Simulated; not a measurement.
# Ga12Co4, a composed functional: a self-consistent calculation at fixed positions

Program: an electronic-structure code (development build), plane waves with its own PAW datasets. The cell is a crystal's, with a point defect. It was generated, and needn't be a real material.

## Input

Lengths are in Å, energies in eV and positions fractional. Keys for the starting density, mixing and convergence are left out.

```yaml
crystal:
  lattice:
    - [6.193807, 0.003601, -0.003951]
    - [0.003601, 6.19899, -0.000732]
    - [-0.004078, -0.000756, 6.398376]
  atoms:
    - { symbol: Ga, position: [0.144836, 0.166115, 0.278563] }
    - { symbol: Ga, position: [0.385998, 0.630398, 0.741581] }
    - { symbol: Ga, position: [0.857308, 0.868138, 0.238962] }
    - { symbol: Ga, position: [0.664067, 0.356038, 0.77926] }
    - { symbol: Co, position: [0.67029, 0.33391, 0.28565] }
    - { symbol: Ga, position: [0.822592, 0.827466, 0.734768] }
    - { symbol: Ga, position: [0.362648, 0.677451, 0.232903] }
    - { symbol: Ga, position: [0.158983, 0.123096, 0.76295] }
    - { symbol: Co, position: [0.33856, 0.330826, 0.040068] }
    - { symbol: Co, position: [0.165796, 0.853255, 0.483122] }
    - { symbol: Ga, position: [0.655181, 0.668231, 0.986621] }
    - { symbol: Co, position: [0.802076, 0.151448, 0.493944] }
    - { symbol: Ga, position: [0.977947, 0.460957, 0.993982] }
    - { symbol: Ga, position: [0.033087, 0.481655, 0.502179] }
    - { symbol: Ga, position: [0.521861, 0.021873, 0.513532] }
    - { symbol: Ga, position: [0.506799, 0.025351, 0.06533] }
kpoints:
  mp_grid: { grid: [3, 3, 3], shift: [0.5, 0.5, 0.5] }
magnetization:
  spin_polarized: false
scf:
  occupations: { method: fermi_dirac }
  lower_state_search: "off"
hamiltonian:
  pseudopotentials: { kind: paw }
  xc: { exchange: slater, correlation: none }
basis:
  ecutwfc: 420
```

## Result

- Free energy: -63569.7564 eV per cell, -3973.1098 eV per atom (its zero depends on the PAW datasets)
- Energy extrapolated to zero smearing: -63569.5850 eV per cell
- Valence electrons: 224
- k-points at the start of the run: 14
- Spin: not polarised

Electrons near each atom are the smooth valence density's integral over a sphere (radii in Å: Ga 1.40, Co 1.39). The spheres may overlap, only waves up to 11 Å⁻¹ are summed, and the values aren't ionic charges.

| Atom | Electrons |
|---|---|
| Ga 1 | 12.45 |
| Ga 2 | 12.16 |
| Ga 3 | 12.24 |
| Ga 4 | 12.32 |
| Co 5 | 17.07 |
| Ga 6 | 12.31 |
| Ga 7 | 12.23 |
| Ga 8 | 11.97 |
| Co 9 | 17.22 |
| Co 10 | 17.05 |
| Ga 11 | 12.93 |
| Co 12 | 17.97 |
| Ga 13 | 12.22 |
| Ga 14 | 12.08 |
| Ga 15 | 12.80 |
| Ga 16 | 12.42 |

Long-wave Fourier components of the smooth valence density, as its integral over the cell times exp(-iG·r), in electrons:

| h k l | d, Å | Re | Im |
|---|---|---|---|
| 0 0 1 | 6.398 | -7.58 | -12.0 |
| 0 1 0 | 6.199 | 4.76 | -14.5 |
| 1 0 0 | 6.194 | -6.18 | 6.73 |
| 1 0 -1 | 4.453 | -22.3 | -5.11 |
| 0 1 -1 | 4.453 | -21.0 | 3.96 |
| 0 1 1 | 4.452 | -39.3 | -7.38 |
| 1 0 1 | 4.447 | -28.0 | -1.10 |
| 1 1 0 | 4.384 | 7.49 | 1.06 |
| 1 -1 0 | 4.379 | -3.80 | -0.13 |
| 1 1 -1 | 3.618 | -42.5 | -0.66 |
| 1 -1 -1 | 3.615 | 37.1 | -9.03 |
| 1 1 1 | 3.615 | -29.9 | -8.70 |
| 1 -1 1 | 3.612 | 35.1 | 7.98 |
| 0 0 2 | 3.199 | 5.34 | -1.19 |

This state isn't known to be the ground state.
